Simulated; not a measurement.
# AsP2O8Cs, LDA: a self-consistent calculation at fixed positions

Program: an electronic-structure code (development build), plane waves with its own PAW datasets. The cell is a known structure type with other elements put in, then strained and with its atoms displaced. It was generated, and needn't be a real material.

## Input

Lengths are in Å, energies in eV and positions fractional. Keys for the starting density, mixing and convergence are left out.

```yaml
crystal:
  lattice:
    - [4.754892, -0.004179, 0.001193]
    - [-2.381065, 4.126007, 0.024715]
    - [0.002281, 0.05589, 9.21417]
  atoms:
    - { symbol: As, position: [0.017371, 0.007368, 0.49778] }
    - { symbol: P, position: [0.331324, 0.66225, 0.692183] }
    - { symbol: P, position: [0.648824, 0.330223, 0.319881] }
    - { symbol: O, position: [0.326592, 0.664816, 0.850228] }
    - { symbol: O, position: [0.654238, 0.31929, 0.154841] }
    - { symbol: O, position: [0.33991, 0.05907, 0.37675] }
    - { symbol: O, position: [0.949281, 0.305347, 0.375829] }
    - { symbol: O, position: [0.690479, 0.646687, 0.383239] }
    - { symbol: O, position: [0.645427, 0.935566, 0.625062] }
    - { symbol: O, position: [0.046986, 0.696488, 0.624411] }
    - { symbol: O, position: [0.304121, 0.3446, 0.625427] }
    - { symbol: Cs, position: [0.989875, 0.002237, 0.999814] }
kpoints:
  mp_grid: { grid: [5, 5, 2], shift: [0.5, 0.0, 0.5] }
magnetization:
  spin_polarized: false
scf:
  occupations: { method: fermi_dirac }
  lower_state_search: "off"
hamiltonian:
  pseudopotentials: { kind: paw }
  xc: lda
basis:
  ecutwfc: 420
```

## Result

- Free energy: -16174.8064 eV per cell, -1347.9005 eV per atom (its zero depends on the PAW datasets)
- Energy extrapolated to zero smearing: -16174.8063 eV per cell
- Valence electrons: 82
- k-points at the start of the run: 25
- Spin: not polarised

Electrons near each atom are the smooth valence density's integral over a sphere (radii in Å: As 1.40, P 1.39, O 0.95, Cs 1.40). The spheres may overlap, only waves up to 11 Å⁻¹ are summed, and the values aren't ionic charges.

| Atom | Electrons |
|---|---|
| As 1 | 15.03 |
| P 2 | 9.83 |
| P 3 | 9.92 |
| O 4 | 5.89 |
| O 5 | 5.81 |
| O 6 | 5.99 |
| O 7 | 5.82 |
| O 8 | 5.86 |
| O 9 | 5.86 |
| O 10 | 5.84 |
| O 11 | 5.83 |
| Cs 12 | 6.68 |

Long-wave Fourier components of the smooth valence density, as its integral over the cell times exp(-iG·r), in electrons:

| h k l | d, Å | Re | Im |
|---|---|---|---|
| 0 0 1 | 9.214 | -27.8 | 0.14 |
| 0 0 2 | 4.607 | 10.4 | 0.65 |
| 0 1 0 | 4.124 | 8.87 | -0.87 |
| 1 -1 0 | 4.122 | 9.93 | -0.73 |
| 1 0 0 | 4.116 | 8.34 | -1.59 |
| 0 1 1 | 3.781 | -23.0 | -0.05 |
| 1 -1 -1 | 3.771 | 3.89 | 1.78 |
| 1 0 1 | 3.767 | 4.63 | 1.37 |
| 1 -1 1 | 3.755 | -23.7 | 1.27 |
| 1 0 -1 | 3.749 | -22.1 | 0.79 |
| 0 1 -1 | 3.747 | 6.15 | 0.90 |
| 0 1 2 | 3.091 | 14.2 | -0.35 |
| 1 -1 -2 | 3.081 | 17.4 | -0.71 |
| 1 0 2 | 3.079 | 17.4 | 0.22 |

This state isn't known to be the ground state.
